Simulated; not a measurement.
# Ni, r2SCAN: a self-consistent calculation at fixed positions

Program: an electronic-structure code (development build), plane waves with its own PAW datasets. The cell is a known structure type with other elements put in, at an estimated volume. It was generated, and needn't be a real material.

## Input

Lengths are in Å, energies in eV and positions fractional. Keys for the starting density, mixing and convergence are left out.

```yaml
crystal:
  lattice:
    - [0.0, 1.761512, 1.761512]
    - [1.761512, 0.0, 1.761512]
    - [1.761512, 1.761512, 0.0]
  atoms:
    - { symbol: Ni, position: [0.0, 0.0, 0.0] }
kpoints:
  mp_grid: { grid: [9, 9, 9], shift: [0.0, 0.0, 0.0] }
magnetization:
  spin_polarized: false
scf:
  occupations: { method: fermi_dirac }
  lower_state_search: "off"
hamiltonian:
  pseudopotentials: { kind: paw }
  xc: r2scan
basis:
  ecutwfc: 500
```

## Result

- Free energy: -5845.2086 eV per cell, -5845.2086 eV per atom (its zero depends on the PAW datasets)
- Energy extrapolated to zero smearing: -5845.1685 eV per cell
- Valence electrons: 18
- k-points at the start of the run: 35
- Spin: not polarised

Electrons near each atom are the smooth valence density's integral over a sphere (radii in Å: Ni 1.38). The spheres may overlap, only waves up to 11 Å⁻¹ are summed, and the values aren't ionic charges.

| Atom | Electrons |
|---|---|
| Ni 1 | 17.98 |

Long-wave Fourier components of the smooth valence density, as its integral over the cell times exp(-iG·r), in electrons:

| h k l | d, Å | Re | Im |
|---|---|---|---|
| 1 1 1 | 2.034 | 10.6 | 0.00 |
| 0 1 0 | 2.034 | 10.6 | 0.00 |
| 1 0 0 | 2.034 | 10.6 | 0.00 |
| 0 0 1 | 2.034 | 10.6 | 0.00 |
| 0 1 1 | 1.762 | 9.34 | 0.00 |
| 1 0 1 | 1.762 | 9.34 | 0.00 |
| 1 1 0 | 1.762 | 9.34 | 0.00 |
| 1 1 2 | 1.246 | 6.01 | 0.00 |
| 1 -1 0 | 1.246 | 6.01 | 0.00 |
| 0 1 -1 | 1.246 | 6.01 | 0.00 |
| 1 0 -1 | 1.246 | 6.01 | 0.00 |
| 1 2 1 | 1.246 | 6.01 | 0.00 |
| 2 1 1 | 1.246 | 6.01 | 0.00 |
| 0 1 2 | 1.062 | 4.43 | 0.00 |

This state isn't known to be the ground state.
